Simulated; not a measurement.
# ReTiO3, r2SCAN: a self-consistent calculation at fixed positions

Program: an electronic-structure code (development build), plane waves with its own PAW datasets. The cell is a known structure type with other elements put in, at an estimated volume. It was generated, and needn't be a real material.

## Input

Lengths are in Å, energies in eV and positions fractional. Keys for the starting density, mixing and convergence are left out.

```yaml
crystal:
  lattice:
    - [3.61788297, 0.0, 0.0]
    - [0.0, 3.61788297, 0.0]
    - [0.0, 0.0, 3.61788297]
  atoms:
    - { symbol: Re, position: [0.0, 0.0, 0.0] }
    - { symbol: Ti, position: [0.5, 0.5, 0.5] }
    - { symbol: O, position: [0.0, 0.5, 0.5] }
    - { symbol: O, position: [0.5, 0.0, 0.5] }
    - { symbol: O, position: [0.5, 0.5, 0.0] }
kpoints:
  mp_grid: { grid: [5, 5, 5], shift: [0.5, 0.5, 0.5] }
magnetization:
  spin_polarized: false
scf:
  occupations: { method: fermi_dirac }
  lower_state_search: "off"
hamiltonian:
  pseudopotentials: { kind: paw }
  xc: r2scan
basis:
  ecutwfc: 500
```

## Result

- Free energy: -15086.6502 eV per cell, -3017.3300 eV per atom (its zero depends on the PAW datasets)
- Energy extrapolated to zero smearing: -15086.5863 eV per cell
- Valence electrons: 45
- k-points at the start of the run: 10
- Spin: not polarised

Electrons near each atom are the smooth valence density's integral over a sphere (radii in Å: Re 1.40, Ti 1.40, O 0.95). The spheres may overlap, only waves up to 11 Å⁻¹ are summed, and the values aren't ionic charges.

| Atom | Electrons |
|---|---|
| Re 1 | 13.14 |
| Ti 2 | 13.90 |
| O 3 | 5.87 |
| O 4 | 5.87 |
| O 5 | 5.87 |

Long-wave Fourier components of the smooth valence density, as its integral over the cell times exp(-iG·r), in electrons:

| h k l | d, Å | Re | Im |
|---|---|---|---|
| 0 0 1 | 3.618 | -3.46 | 0.00 |
| 0 1 0 | 3.618 | -3.46 | 0.00 |
| 1 0 0 | 3.618 | -3.46 | 0.00 |
| 0 1 1 | 2.558 | 9.17 | 0.00 |
| 0 1 -1 | 2.558 | 9.17 | 0.00 |
| 1 0 1 | 2.558 | 9.17 | 0.00 |
| 1 0 -1 | 2.558 | 9.17 | 0.00 |
| 1 1 0 | 2.558 | 9.17 | 0.00 |
| 1 -1 0 | 2.558 | 9.17 | 0.00 |
| 1 1 1 | 2.089 | 9.63 | 0.00 |
| 1 1 -1 | 2.089 | 9.63 | 0.00 |
| 1 -1 1 | 2.089 | 9.63 | 0.00 |
| 1 -1 -1 | 2.089 | 9.63 | 0.00 |
| 0 0 2 | 1.809 | 16.0 | 0.00 |

This state isn't known to be the ground state.
